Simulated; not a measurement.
# Mg4Sn4Sr4, r2SCAN: a self-consistent calculation at fixed positions

Program: an electronic-structure code (development build), plane waves with its own PAW datasets. The cell is strained, with displaced atoms. It was generated, and needn't be a real material.

## Input

Lengths are in Å, energies in eV and positions fractional. Keys for the starting density, mixing and convergence are left out.

```yaml
crystal:
  lattice:
    - [8.150944, 0.020307, 0.01774]
    - [0.012214, 4.756219, 0.049115]
    - [0.018976, 0.087349, 8.740425]
  atoms:
    - { symbol: Mg, position: [0.660761, 0.296924, 0.079379] }
    - { symbol: Mg, position: [0.839778, 0.660184, 0.533535] }
    - { symbol: Mg, position: [0.097878, 0.281671, 0.416842] }
    - { symbol: Mg, position: [0.358322, 0.722024, 0.954475] }
    - { symbol: Sn, position: [0.28724, 0.20837, 0.099632] }
    - { symbol: Sn, position: [0.22444, 0.805927, 0.584027] }
    - { symbol: Sn, position: [0.744304, 0.254423, 0.420789] }
    - { symbol: Sn, position: [0.675037, 0.781347, 0.941143] }
    - { symbol: Sr, position: [0.491389, 0.196551, 0.711025] }
    - { symbol: Sr, position: [0.954395, 0.698929, 0.198087] }
    - { symbol: Sr, position: [0.981803, 0.235959, 0.845858] }
    - { symbol: Sr, position: [0.509895, 0.696664, 0.298548] }
kpoints:
  mp_grid: { grid: [3, 4, 2], shift: [0.5, 0.5, 0.0] }
magnetization:
  spin_polarized: false
scf:
  occupations: { method: fermi_dirac }
  lower_state_search: "off"
hamiltonian:
  pseudopotentials: { kind: paw }
  xc: r2scan
basis:
  ecutwfc: 500
```

## Result

- Free energy: -46084.5875 eV per cell, -3840.3823 eV per atom (its zero depends on the PAW datasets)
- Energy extrapolated to zero smearing: -46084.5629 eV per cell
- Valence electrons: 136
- k-points at the start of the run: 12
- Spin: not polarised

Electrons near each atom are the smooth valence density's integral over a sphere (radii in Å: Mg 1.40, Sn 1.40, Sr 1.40). The spheres may overlap, only waves up to 11 Å⁻¹ are summed, and the values aren't ionic charges.

| Atom | Electrons |
|---|---|
| Mg 1 | 9.10 |
| Mg 2 | 9.12 |
| Mg 3 | 8.91 |
| Mg 4 | 9.07 |
| Sn 5 | 12.41 |
| Sn 6 | 12.31 |
| Sn 7 | 12.58 |
| Sn 8 | 12.57 |
| Sr 9 | 8.06 |
| Sr 10 | 8.10 |
| Sr 11 | 8.00 |
| Sr 12 | 8.11 |

Long-wave Fourier components of the smooth valence density, as the integral over the cell of the density times exp(-iG·r), in electrons:

| h k l | d, Å | Re | Im |
|---|---|---|---|
| 0 0 1 | 8.739 | 2.95 | -8.15 |
| 1 0 0 | 8.151 | -5.91 | 5.67 |
| 1 0 1 | 5.973 | -13.4 | -3.42 |
| 1 0 -1 | 5.948 | -22.8 | 0.42 |
| 0 1 0 | 4.755 | -3.08 | -1.69 |
| 0 0 2 | 4.370 | 26.6 | 0.82 |
| 0 1 1 | 4.213 | -5.24 | 9.35 |
| 0 1 -1 | 4.142 | 11.8 | -6.91 |
| 1 1 0 | 4.116 | -1.94 | -13.6 |
| 1 -1 0 | 4.099 | -5.60 | -4.40 |
| 2 0 0 | 4.075 | -17.7 | -2.73 |
| 1 0 2 | 3.858 | -16.0 | 8.34 |
| 1 0 -2 | 3.844 | 17.2 | 1.21 |
| 1 1 1 | 3.753 | -8.65 | 2.82 |

This state isn't known to be the ground state.
